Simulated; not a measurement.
# Ag4Hg2Cd4, r2SCAN: a self-consistent calculation at fixed positions

Program: an electronic-structure code (development build), plane waves with its own PAW datasets. The cell is a known structure type with other elements put in, at an estimated volume. It was generated, and needn't be a real material.

## Input

Lengths are in Å, energies in eV and positions fractional. Keys for the starting density, mixing and convergence are left out.

```yaml
crystal:
  lattice:
    - [4.155062, 0.0, 0.0]
    - [0.0, 8.23421, 0.0]
    - [-1.992802, 0.0, 6.469682]
  atoms:
    - { symbol: Ag, position: [0.6297, 0.1511, 0.4081] }
    - { symbol: Ag, position: [0.3703, 0.6511, 0.0919] }
    - { symbol: Ag, position: [0.3703, 0.8489, 0.5919] }
    - { symbol: Ag, position: [0.6297, 0.3489, 0.9081] }
    - { symbol: Hg, position: [0.0, 0.0, 0.0] }
    - { symbol: Hg, position: [0.0, 0.5, 0.5] }
    - { symbol: Cd, position: [0.2014, 0.3705, 0.2338] }
    - { symbol: Cd, position: [0.7986, 0.8705, 0.2662] }
    - { symbol: Cd, position: [0.7986, 0.6295, 0.7662] }
    - { symbol: Cd, position: [0.2014, 0.1295, 0.7338] }
kpoints:
  mp_grid: { grid: [5, 3, 3], shift: [0.0, 0.5, 0.0] }
magnetization:
  spin_polarized: false
scf:
  occupations: { method: cold, width: 0.1593 }
  lower_state_search: "off"
hamiltonian:
  pseudopotentials: { kind: paw }
  xc: r2scan
basis:
  ecutwfc: 500
```

## Result

- Free energy: -91139.4915 eV per cell, -9113.9491 eV per atom (its zero depends on the PAW datasets)
- Energy extrapolated to zero smearing: -91139.4905 eV per cell
- Valence electrons: 196
- k-points at the start of the run: 16
- Spin: not polarised

Electrons near each atom are the smooth valence density's integral over a sphere (radii in Å: Ag 1.40, Hg 1.40, Cd 1.40). The spheres may overlap, only waves up to 11 Å⁻¹ are summed, and the values aren't ionic charges.

| Atom | Electrons |
|---|---|
| Ag 1 | 18.08 |
| Ag 2 | 18.08 |
| Ag 3 | 18.08 |
| Ag 4 | 18.08 |
| Hg 5 | 18.78 |
| Hg 6 | 18.78 |
| Cd 7 | 18.95 |
| Cd 8 | 18.95 |
| Cd 9 | 18.95 |
| Cd 10 | 18.95 |

Long-wave Fourier components of the smooth valence density, as its integral over the cell times exp(-iG·r), in electrons:

| h k l | d, Å | Re | Im |
|---|---|---|---|
| 0 1 1 | 5.087 | -3.07 | 0.00 |
| 0 1 -1 | 5.087 | -3.07 | 0.00 |
| 0 2 0 | 4.117 | 7.70 | 0.00 |
| 1 0 0 | 3.971 | 8.17 | 0.00 |
| 1 1 0 | 3.577 | -7.93 | 0.00 |
| 1 -1 0 | 3.577 | 7.93 | 0.00 |
| 1 1 -1 | 3.555 | -5.87 | 0.00 |
| 1 -1 -1 | 3.555 | -5.87 | 0.00 |
| 0 2 1 | 3.473 | 29.6 | 0.00 |
| 0 2 -1 | 3.473 | -29.6 | 0.00 |
| 0 0 2 | 3.235 | -7.19 | 0.00 |
| 0 1 2 | 3.011 | 29.8 | 0.00 |
| 0 1 -2 | 3.011 | -29.8 | 0.00 |
| 1 0 -2 | 2.973 | 38.8 | 0.00 |

This state isn't known to be the ground state.
